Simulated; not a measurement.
# Ce2, PBE: a self-consistent calculation at fixed positions

Program: an electronic-structure code (development build), plane waves with its own PAW datasets. The cell is strained, with displaced atoms. It was generated, and needn't be a real material.

## Input

Lengths are in Å, energies in eV and positions fractional. Keys for the starting density, mixing and convergence are left out.

```yaml
crystal:
  lattice:
    - [1.52708899, 3.04572998, 0.09318584]
    - [1.60194416, -3.08428532, -0.05050201]
    - [-0.07237213, -0.12548467, -5.53047273]
  atoms:
    - { symbol: Ce, position: [0.10339411, 0.8746299, 0.74957371] }
    - { symbol: Ce, position: [0.90970078, 0.11842904, 0.24582589] }
kpoints:
  mp_grid: { grid: [6, 6, 3], shift: [0.0, 0.5, 0.0] }
magnetization:
  spin_polarized: false
scf:
  occupations: { method: fermi_dirac }
  lower_state_search: "off"
hamiltonian:
  pseudopotentials: { kind: paw }
  xc: pbe
basis:
  ecutwfc: 420
```

## Result

- Free energy: -13151.1445 eV per cell, -6575.5722 eV per atom (its zero depends on the PAW datasets)
- Energy extrapolated to zero smearing: -13151.0289 eV per cell
- Valence electrons: 24
- k-points at the start of the run: 54
- Spin: not polarised

Electrons near each atom are the smooth valence density's integral over a sphere (radii in Å: Ce 1.40). The spheres may overlap, only waves up to 11 Å⁻¹ are summed, and the values aren't ionic charges.

| Atom | Electrons |
|---|---|
| Ce 1 | 9.63 |
| Ce 2 | 9.63 |

Long-wave Fourier components of the smooth valence density, as its integral over the cell times exp(-iG·r), in electrons:

| h k l | d, Å | Re | Im |
|---|---|---|---|
| 0 0 1 | 5.524 | 0.20 | 0.00 |
| 1 -1 0 | 3.062 | 1.84 | -0.12 |
| 0 1 0 | 2.814 | 5.84 | 0.13 |
| 0 0 2 | 2.762 | -7.73 | -0.22 |
| 1 0 0 | 2.757 | 6.36 | -0.26 |
| 1 -1 -1 | 2.733 | -7.37 | 0.57 |
| 1 -1 1 | 2.627 | 6.79 | -0.33 |
| 1 0 -1 | 2.513 | -3.50 | 0.20 |
| 0 1 -1 | 2.511 | 4.36 | 0.03 |
| 0 1 1 | 2.504 | -4.25 | -0.15 |
| 1 0 1 | 2.423 | 3.29 | -0.09 |
| 1 -1 -2 | 2.100 | -0.79 | 0.07 |
| 1 -1 2 | 2.005 | -0.51 | 0.02 |
| 1 0 -2 | 1.997 | -2.45 | 0.17 |

This state isn't known to be the ground state.
